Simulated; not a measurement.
# Ni4Y2, PBE: a self-consistent calculation at fixed positions

Program: an electronic-structure code (development build), plane waves with its own PAW datasets. The cell is a slab in vacuum. It was generated, and needn't be a real material.

## Input

Lengths are in Å, energies in eV and positions fractional. Keys for the starting density, mixing and convergence are left out.

```yaml
crystal:
  lattice:
    - [5.153625, 0.0, 0.0]
    - [2.577321, -4.589205, 0.0]
    - [0.0, 0.0, 14.599078]
  atoms:
    - { symbol: Ni, position: [0.88418, 0.901649, 0.243538], spin: 2.0 }
    - { symbol: Ni, position: [0.745858, 0.743584, 0.094855], spin: -2.0 }
    - { symbol: Ni, position: [0.387136, 0.930011, 0.229181], spin: 2.0 }
    - { symbol: Ni, position: [0.912357, 0.418265, 0.238503], spin: -2.0 }
    - { symbol: "Y", position: [0.054199, 0.030024, 0.046823], spin: 0.0 }
    - { symbol: "Y", position: [0.359948, 0.396207, 0.120084], spin: 0.0 }
kpoints:
  mp_grid: { grid: [4, 4, 1], shift: [0.0, 0.0, 0.0] }
magnetization:
  spin_polarized: true
scf:
  occupations: { method: fermi_dirac }
hamiltonian:
  pseudopotentials: { kind: paw }
  xc: pbe
basis:
  ecutwfc: 420
```

## Result

- Free energy: -31052.8730 eV per cell, -5175.4788 eV per atom (its zero depends on the PAW datasets)
- Energy extrapolated to zero smearing: -31052.7718 eV per cell
- Valence electrons: 94
- k-points at the start of the run: 10
- Spin: collinear, with every site's spin moment under 0.01 μB

Electrons near each atom are the smooth valence density's integral over a sphere (radii in Å: Ni 1.38, Y 1.40). The spheres may overlap, only waves up to 11 Å⁻¹ are summed, and the values aren't ionic charges.

| Atom | Electrons |
|---|---|
| Ni 1 | 17.32 |
| Ni 2 | 17.48 |
| Ni 3 | 17.38 |
| Ni 4 | 17.32 |
| Y 5 | 8.84 |
| Y 6 | 8.89 |

Long-wave Fourier components of the smooth valence density, as its integral over the cell times exp(-iG·r), in electrons:

| h k l | d, Å | Re | Im |
|---|---|---|---|
| 0 0 1 | 14.599 | 36.8 | -73.4 |
| 0 0 2 | 7.300 | -35.7 | -38.9 |
| 0 0 3 | 4.866 | -15.3 | 18.4 |
| 0 1 0 | 4.589 | 14.1 | 18.0 |
| 1 1 0 | 4.494 | -19.8 | -10.0 |
| 1 0 0 | 4.494 | 15.0 | 16.0 |
| 0 1 1 | 4.378 | 16.7 | -1.76 |
| 0 1 -1 | 4.378 | -9.82 | 20.2 |
| 1 1 1 | 4.295 | -17.3 | 15.8 |
| 1 1 -1 | 4.295 | 1.00 | -18.3 |
| 1 0 1 | 4.295 | 15.2 | -5.43 |
| 1 0 -1 | 4.295 | -9.82 | 18.1 |
| 0 1 2 | 3.885 | 2.97 | -3.74 |
| 0 1 -2 | 3.885 | -18.1 | -2.51 |

This state isn't known to be the ground state.
